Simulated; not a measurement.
# Fe12Sb12S12, a composed functional: a self-consistent calculation at fixed positions

Program: an electronic-structure code (development build), plane waves with its own PAW datasets. The cell is a slab in vacuum. It was generated, and needn't be a real material.

## Input

Lengths are in Å, energies in eV and positions fractional. Keys for the starting density, mixing and convergence are left out.

```yaml
crystal:
  lattice:
    - [6.099899, 0.0, 0.0]
    - [-0.080088, 6.192701, 0.0]
    - [0.0, 0.0, 24.526268]
  atoms:
    - { symbol: Fe, position: [0.02326, 0.194672, 0.063823] }
    - { symbol: Fe, position: [0.038537, 0.827805, 0.294359] }
    - { symbol: Fe, position: [0.087262, 0.418335, 0.528053] }
    - { symbol: Fe, position: [0.058923, 0.43435, 0.175003] }
    - { symbol: Fe, position: [0.010659, 0.074059, 0.410588] }
    - { symbol: Fe, position: [0.102778, 0.692157, 0.624996] }
    - { symbol: Fe, position: [0.517543, 0.678622, 0.055742] }
    - { symbol: Fe, position: [0.586106, 0.294453, 0.28681] }
    - { symbol: Fe, position: [0.549135, 0.937268, 0.519356] }
    - { symbol: Fe, position: [0.513541, 0.942544, 0.165547] }
    - { symbol: Fe, position: [0.607941, 0.541041, 0.406109] }
    - { symbol: Fe, position: [0.640149, 0.220113, 0.638341] }
    - { symbol: Sb, position: [0.349209, 0.278536, 0.03628] }
    - { symbol: Sb, position: [0.387687, 0.949973, 0.275123] }
    - { symbol: Sb, position: [0.468599, 0.577213, 0.50581] }
    - { symbol: Sb, position: [0.650023, 0.272138, 0.194968] }
    - { symbol: Sb, position: [0.628626, 0.919627, 0.424058] }
    - { symbol: Sb, position: [0.755381, 0.540055, 0.65326] }
    - { symbol: Sb, position: [0.143897, 0.771593, 0.043667] }
    - { symbol: Sb, position: [0.184686, 0.475946, 0.26335] }
    - { symbol: Sb, position: [0.241068, 0.110601, 0.498376] }
    - { symbol: Sb, position: [0.917954, 0.791831, 0.192724] }
    - { symbol: Sb, position: [0.938501, 0.477291, 0.427546] }
    - { symbol: Sb, position: [0.991166, 0.095975, 0.667924] }
    - { symbol: S, position: [0.660841, 0.066757, 0.085411] }
    - { symbol: S, position: [0.697598, 0.655508, 0.309644] }
    - { symbol: S, position: [0.728883, 0.332764, 0.532394] }
    - { symbol: S, position: [0.40605, 0.519955, 0.145686] }
    - { symbol: S, position: [0.437645, 0.213732, 0.380255] }
    - { symbol: S, position: [0.498715, 0.863741, 0.610021] }
    - { symbol: S, position: [0.897981, 0.528809, 0.070059] }
    - { symbol: S, position: [0.982424, 0.186416, 0.31373] }
    - { symbol: S, position: [0.942083, 0.804612, 0.54246] }
    - { symbol: S, position: [0.161948, 0.072476, 0.151914] }
    - { symbol: S, position: [0.143248, 0.738594, 0.388461] }
    - { symbol: S, position: [0.265906, 0.332873, 0.599902] }
kpoints:
  mp_grid: { grid: [3, 3, 1], shift: [0.0, 0.0, 0.0] }
magnetization:
  spin_polarized: false
scf:
  occupations: { method: fermi_dirac }
  lower_state_search: "off"
hamiltonian:
  pseudopotentials: { kind: paw }
  xc:
    exchange: { pbe: { weight: 1.0, kappa: 0.503, mu: 0.1488 } }
    correlation: pbe
basis:
  ecutwfc: 420
```

## Result

- Free energy: -141043.0642 eV per cell, -3917.8629 eV per atom (its zero depends on the PAW datasets)
- Energy extrapolated to zero smearing: -141042.4909 eV per cell
- Valence electrons: 444
- k-points at the start of the run: 5
- Spin: not polarised

Electrons near each atom are the smooth valence density's integral over a sphere (radii in Å: Fe 1.40, Sb 1.40, S 1.32). The spheres may overlap, only waves up to 11 Å⁻¹ are summed, and the values aren't ionic charges.

| Atom | Electrons |
|---|---|
| Fe 1 | 16.14 |
| Fe 2 | 16.20 |
| Fe 3 | 16.38 |
| Fe 4 | 16.09 |
| Fe 5 | 15.79 |
| Fe 6 | 15.55 |
| Fe 7 | 15.53 |
| Fe 8 | 15.96 |
| Fe 9 | 16.40 |
| Fe 10 | 15.94 |
| Fe 11 | 16.28 |
| Fe 12 | 16.01 |
| Sb 13 | 13.28 |
| Sb 14 | 13.24 |
| Sb 15 | 13.43 |
| Sb 16 | 13.42 |
| Sb 17 | 13.39 |
| Sb 18 | 13.38 |
| Sb 19 | 13.32 |
| Sb 20 | 13.30 |
| Sb 21 | 13.45 |
| Sb 22 | 13.21 |
| Sb 23 | 13.61 |
| Sb 24 | 13.05 |
| S 25 | 5.31 |
| S 26 | 5.26 |
| S 27 | 5.42 |
| S 28 | 5.33 |
| S 29 | 5.32 |
| S 30 | 5.26 |
| S 31 | 5.51 |
| S 32 | 5.33 |
| S 33 | 5.17 |
| S 34 | 5.37 |
| S 35 | 5.46 |
| S 36 | 5.37 |

Long-wave Fourier components of the smooth valence density, as the integral over the cell of the density times exp(-iG·r), in electrons:

| h k l | d, Å | Re | Im |
|---|---|---|---|
| 0 0 1 | 24.526 | -96.1 | -136 |
| 0 0 2 | 12.263 | 36.8 | -90.4 |
| 0 0 3 | 8.175 | 8.72 | -6.27 |
| 0 1 0 | 6.193 | -6.14 | -10.9 |
| 0 0 4 | 6.132 | 0.21 | -5.68 |
| 1 0 0 | 6.099 | 8.79 | -3.19 |
| 0 1 1 | 6.004 | 5.89 | -3.58 |
| 0 1 -1 | 6.004 | 0.56 | 5.58 |
| 1 0 1 | 5.919 | -11.1 | -16.7 |
| 1 0 -1 | 5.919 | 10.2 | -28.1 |
| 0 1 2 | 5.528 | -16.2 | 10.6 |
| 0 1 -2 | 5.528 | 1.71 | -2.76 |
| 1 0 2 | 5.461 | -19.3 | -27.0 |
| 1 0 -2 | 5.461 | -8.01 | -12.7 |

This state isn't known to be the ground state. Spin polarisation was switched off, and a magnetic state may lie much lower.
